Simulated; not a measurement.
# ThAu2In, a composed functional: a self-consistent calculation at fixed positions

Program: an electronic-structure code (development build), plane waves with its own PAW datasets. The cell is strained, with displaced atoms. It was generated, and needn't be a real material.

## Input

Lengths are in Å, energies in eV and positions fractional. Keys for the starting density, mixing and convergence are left out.

```yaml
crystal:
  lattice:
    - [-0.08528, 3.533454, 3.588404]
    - [3.421687, -0.010873, 3.513996]
    - [3.479511, 3.51687, -0.068696]
  atoms:
    - { symbol: Th, position: [0.460394, 0.532695, 0.572449] }
    - { symbol: Au, position: [0.211931, 0.368243, 0.226646] }
    - { symbol: Au, position: [0.757651, 0.813505, 0.738571] }
    - { symbol: In, position: [0.987686, 0.971526, 0.928445] }
kpoints:
  mp_grid: { grid: [4, 5, 5], shift: [0.0, 0.5, 0.0] }
magnetization:
  spin_polarized: false
scf:
  occupations: { method: fermi_dirac }
  lower_state_search: "off"
hamiltonian:
  pseudopotentials: { kind: paw }
  xc: { exchange: { rpbe: 0.71, pbe: 0.29 }, correlation: pbe }
basis:
  ecutwfc: 420
```

## Result

- Free energy: -45168.5699 eV per cell, -11292.1425 eV per atom (its zero depends on the PAW datasets)
- Energy extrapolated to zero smearing: -45168.5335 eV per cell
- Valence electrons: 63
- k-points at the start of the run: 51
- Spin: not polarised

Electrons near each atom are the smooth valence density's integral over a sphere (radii in Å: Th 1.40, Au 1.40, In 1.40). The spheres may overlap, only waves up to 11 Å⁻¹ are summed, and the values aren't ionic charges.

| Atom | Electrons |
|---|---|
| Th 1 | 8.70 |
| Au 2 | 18.07 |
| Au 3 | 18.14 |
| In 4 | 11.91 |

Long-wave Fourier components of the smooth valence density, as its integral over the cell times exp(-iG·r), in electrons:

| h k l | d, Å | Re | Im |
|---|---|---|---|
| 1 0 0 | 4.150 | 7.47 | -0.46 |
| 0 0 1 | 4.124 | 3.99 | 7.09 |
| 0 1 0 | 4.036 | -0.94 | 5.58 |
| 1 1 1 | 4.019 | 1.26 | 8.63 |
| 1 1 0 | 3.583 | -10.2 | 14.8 |
| 1 0 1 | 3.530 | -13.2 | -2.10 |
| 0 1 1 | 3.491 | -12.7 | 13.6 |
| 1 0 -1 | 2.553 | 27.6 | -1.00 |
| 2 1 1 | 2.517 | 25.5 | -1.14 |
| 0 1 -1 | 2.513 | 23.2 | -13.1 |
| 1 -1 0 | 2.492 | 22.7 | 11.7 |
| 1 1 2 | 2.473 | 22.4 | -0.95 |
| 1 2 1 | 2.451 | 16.7 | -11.6 |
| 2 1 0 | 2.180 | 1.84 | 1.94 |

This state isn't known to be the ground state.
